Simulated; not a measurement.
# Na2Fe2F6, a composed functional: a self-consistent calculation at fixed positions

Program: an electronic-structure code (development build), plane waves with its own PAW datasets. The cell is disordered. It was generated, and needn't be a real material.

## Input

Lengths are in Å, energies in eV and positions fractional. Keys for the starting density, mixing and convergence are left out.

```yaml
crystal:
  lattice:
    - [5.601928, 0.332679, -0.985849]
    - [0.955212, 5.249753, -0.232077]
    - [-0.047604, 0.17253, 4.707347]
  atoms:
    - { symbol: Na, position: [0.287179, 0.67575, 0.125043] }
    - { symbol: Na, position: [0.492932, 0.132139, 0.379818] }
    - { symbol: Fe, position: [0.849526, 0.741719, 0.738705] }
    - { symbol: Fe, position: [0.011806, 0.093812, 0.447462] }
    - { symbol: F, position: [0.821463, 0.761217, 0.254174] }
    - { symbol: F, position: [0.766528, 0.203542, 0.999913] }
    - { symbol: F, position: [0.02334, 0.322815, 0.848343] }
    - { symbol: F, position: [0.526006, 0.914953, 0.917671] }
    - { symbol: F, position: [0.675179, 0.498797, 0.453136] }
    - { symbol: F, position: [0.047956, 0.500635, 0.428741] }
kpoints:
  mp_grid: { grid: [4, 4, 4], shift: [0.0, 0.0, 0.5] }
magnetization:
  spin_polarized: false
scf:
  occupations: { method: fermi_dirac }
  lower_state_search: "off"
hamiltonian:
  pseudopotentials: { kind: paw }
  xc: { exchange: { pbe: 0.37, rpw86: 0.63 }, correlation: vwn5 }
basis:
  ecutwfc: 420
```

## Result

- Free energy: -16980.8458 eV per cell, -1698.0846 eV per atom (its zero depends on the PAW datasets)
- Energy extrapolated to zero smearing: -16980.5233 eV per cell
- Valence electrons: 92
- k-points at the start of the run: 32
- Spin: not polarised

Electrons near each atom are the smooth valence density's integral over a sphere (radii in Å: Na 1.40, Fe 1.40, F 0.96). The spheres may overlap, only waves up to 11 Å⁻¹ are summed, and the values aren't ionic charges.

| Atom | Electrons |
|---|---|
| Na 1 | 8.23 |
| Na 2 | 8.24 |
| Fe 3 | 15.03 |
| Fe 4 | 14.93 |
| F 5 | 6.65 |
| F 6 | 6.60 |
| F 7 | 6.62 |
| F 8 | 6.65 |
| F 9 | 6.67 |
| F 10 | 6.67 |

Long-wave Fourier components of the smooth valence density, as its integral over the cell times exp(-iG·r), in electrons:

| h k l | d, Å | Re | Im |
|---|---|---|---|
| 1 0 0 | 5.436 | 19.2 | 18.8 |
| 0 1 0 | 5.181 | 4.62 | 4.93 |
| 0 0 1 | 4.630 | -10.2 | -4.04 |
| 1 1 0 | 4.310 | -10.3 | -0.86 |
| 1 0 -1 | 3.896 | -2.99 | -8.94 |
| 0 1 1 | 3.516 | -4.59 | 6.86 |
| 0 1 -1 | 3.392 | 5.00 | 8.09 |
| 1 -1 0 | 3.364 | 0.94 | 3.46 |
| 1 1 -1 | 3.355 | -1.01 | 17.1 |
| 1 0 1 | 3.243 | -19.9 | 4.79 |
| 1 1 1 | 2.987 | 4.11 | -8.97 |
| 1 -1 -1 | 2.918 | -17.6 | 8.13 |
| 2 0 0 | 2.718 | 10.7 | 6.63 |
| 2 1 0 | 2.691 | -1.67 | -14.7 |

This state isn't known to be the ground state.
